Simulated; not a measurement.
# Eu3Ga4Ni4, PBEsol: a self-consistent calculation at fixed positions

Program: an electronic-structure code (development build), plane waves with its own PAW datasets. The cell is a slab in vacuum. It was generated, and needn't be a real material.

## Input

Lengths are in Å, energies in eV and positions fractional. Keys for the starting density, mixing and convergence are left out.

```yaml
crystal:
  lattice:
    - [6.631856, 0.0, 0.0]
    - [-2.281466, 6.194342, 0.0]
    - [0.0, 0.0, 17.062367]
  atoms:
    - { symbol: Eu, position: [0.49237, 0.986828, 0.028193] }
    - { symbol: Eu, position: [0.249699, 0.249002, 0.179785] }
    - { symbol: Eu, position: [0.999864, 0.495892, 0.026775] }
    - { symbol: Ga, position: [0.518817, 0.483826, 0.0464] }
    - { symbol: Ga, position: [0.745769, 0.152794, 0.183249] }
    - { symbol: Ga, position: [0.139401, 0.726729, 0.168627] }
    - { symbol: Ga, position: [0.518282, 0.546318, 0.31141] }
    - { symbol: Ni, position: [0.859448, 0.858537, 0.24599] }
    - { symbol: Ni, position: [0.730936, 0.483527, 0.18654] }
    - { symbol: Ni, position: [0.496086, 0.755356, 0.175747] }
    - { symbol: Ni, position: [0.852558, 0.810255, 0.10162] }
kpoints:
  mp_grid: { grid: [3, 3, 1], shift: [0.0, 0.5, 0.0] }
magnetization:
  spin_polarized: false
scf:
  occupations: { method: fermi_dirac, width: 0.0345 }
  lower_state_search: "off"
hamiltonian:
  pseudopotentials: { kind: paw }
  xc: pbesol
basis:
  ecutwfc: 420
```

## Result

- Free energy: -64161.5823 eV per cell, -5832.8711 eV per atom (its zero depends on the PAW datasets)
- Energy extrapolated to zero smearing: -64161.2138 eV per cell
- Valence electrons: 175
- k-points at the start of the run: 5
- Spin: not polarised

Electrons near each atom are the smooth valence density's integral over a sphere (radii in Å: Eu 1.40, Ga 1.40, Ni 1.38). The spheres may overlap, only waves up to 11 Å⁻¹ are summed, and the values aren't ionic charges.

| Atom | Electrons |
|---|---|
| Eu 1 | 14.72 |
| Eu 2 | 14.73 |
| Eu 3 | 14.75 |
| Ga 4 | 11.88 |
| Ga 5 | 12.08 |
| Ga 6 | 12.12 |
| Ga 7 | 11.68 |
| Ni 8 | 17.43 |
| Ni 9 | 17.65 |
| Ni 10 | 17.56 |
| Ni 11 | 17.51 |

Long-wave Fourier components of the smooth valence density, as its integral over the cell times exp(-iG·r), in electrons:

| h k l | d, Å | Re | Im |
|---|---|---|---|
| 0 0 1 | 17.062 | 88.4 | -120 |
| 0 0 2 | 8.531 | -28.4 | -84.4 |
| 1 0 0 | 6.223 | -14.1 | 33.0 |
| 0 1 0 | 6.194 | -17.2 | 34.2 |
| 1 0 1 | 5.846 | 23.9 | 19.7 |
| 1 0 -1 | 5.846 | -30.3 | 3.71 |
| 0 1 1 | 5.822 | 20.7 | 23.1 |
| 0 1 -1 | 5.822 | -32.8 | 4.31 |
| 0 0 3 | 5.688 | -32.3 | -1.37 |
| 1 -1 0 | 5.427 | 21.1 | -3.89 |
| 1 -1 1 | 5.172 | -11.3 | -33.9 |
| 1 -1 -1 | 5.172 | -8.56 | 23.5 |
| 1 0 2 | 5.028 | 13.2 | -17.4 |
| 1 0 -2 | 5.028 | -15.6 | -11.9 |

This state isn't known to be the ground state.
